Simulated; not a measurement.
# InKRbF6, r2SCAN: a self-consistent calculation at fixed positions

Program: an electronic-structure code (development build), plane waves with its own PAW datasets. The cell is a crystal's, with a point defect. It was generated, and needn't be a real material.

## Input

Lengths are in Å, energies in eV and positions fractional. Keys for the starting density, mixing and convergence are left out.

```yaml
crystal:
  lattice:
    - [-0.015129, 6.179429, -0.02906]
    - [6.217075, -0.015129, -0.028471]
    - [3.12115, 3.102744, -4.452704]
  atoms:
    - { symbol: In, position: [0.004066, 0.98313, 0.018715] }
    - { symbol: K, position: [0.465176, 0.4635, 0.049312] }
    - { symbol: Rb, position: [0.272115, 0.762817, 0.440125] }
    - { symbol: F, position: [0.241169, 0.823696, 0.99559] }
    - { symbol: F, position: [0.825728, 0.742111, 0.987314] }
    - { symbol: F, position: [0.733277, 0.190203, 0.010493] }
    - { symbol: F, position: [0.204886, 0.26616, 0.98501] }
    - { symbol: F, position: [0.150958, 0.19929, 0.647518] }
    - { symbol: F, position: [0.779837, 0.783527, 0.438954] }
kpoints:
  mp_grid: { grid: [4, 4, 4], shift: [0.0, 0.5, 0.0] }
magnetization:
  spin_polarized: false
scf:
  occupations: { method: fermi_dirac, width: 0.0566 }
  lower_state_search: "off"
hamiltonian:
  pseudopotentials: { kind: paw }
  xc: r2scan
total_charge: -1
basis:
  ecutwfc: 500
```

## Result

- Free energy: -15292.0226 eV per cell, -1699.1136 eV per atom (its zero depends on the PAW datasets)
- Energy extrapolated to zero smearing: -15292.0226 eV per cell
- Valence electrons: 74
- k-points at the start of the run: 32
- Spin: not polarised

Electrons near each atom are the smooth valence density's integral over a sphere (radii in Å: In 1.40, K 1.40, Rb 1.40, F 0.96). The spheres may overlap, only waves up to 11 Å⁻¹ are summed, and the values aren't ionic charges.

| Atom | Electrons |
|---|---|
| In 1 | 13.66 |
| K 2 | 7.96 |
| Rb 3 | 7.48 |
| F 4 | 6.91 |
| F 5 | 6.79 |
| F 6 | 6.77 |
| F 7 | 6.80 |
| F 8 | 6.99 |
| F 9 | 6.83 |

Long-wave Fourier components of the smooth valence density, as its integral over the cell times exp(-iG·r), in electrons:

| h k l | d, Å | Re | Im |
|---|---|---|---|
| 0 1 1 | 5.109 | 13.9 | -7.29 |
| 1 0 1 | 5.088 | 10.1 | 5.35 |
| 0 1 0 | 5.065 | 11.6 | 5.88 |
| 1 0 0 | 5.044 | 12.0 | -7.46 |
| 0 0 1 | 4.424 | 26.2 | -1.74 |
| 1 -1 0 | 4.394 | 22.3 | -1.15 |
| 1 1 1 | 4.372 | 22.5 | 0.26 |
| 1 1 2 | 3.130 | 7.72 | 1.98 |
| 1 -1 1 | 3.118 | 6.73 | -2.04 |
| 1 -1 -1 | 3.117 | 9.04 | -6.90 |
| 0 2 1 | 3.108 | 9.08 | 1.03 |
| 2 0 1 | 3.090 | 8.76 | 0.88 |
| 1 1 0 | 3.089 | 7.51 | 1.30 |
| 0 1 2 | 2.674 | -4.91 | 7.50 |

This state isn't known to be the ground state.
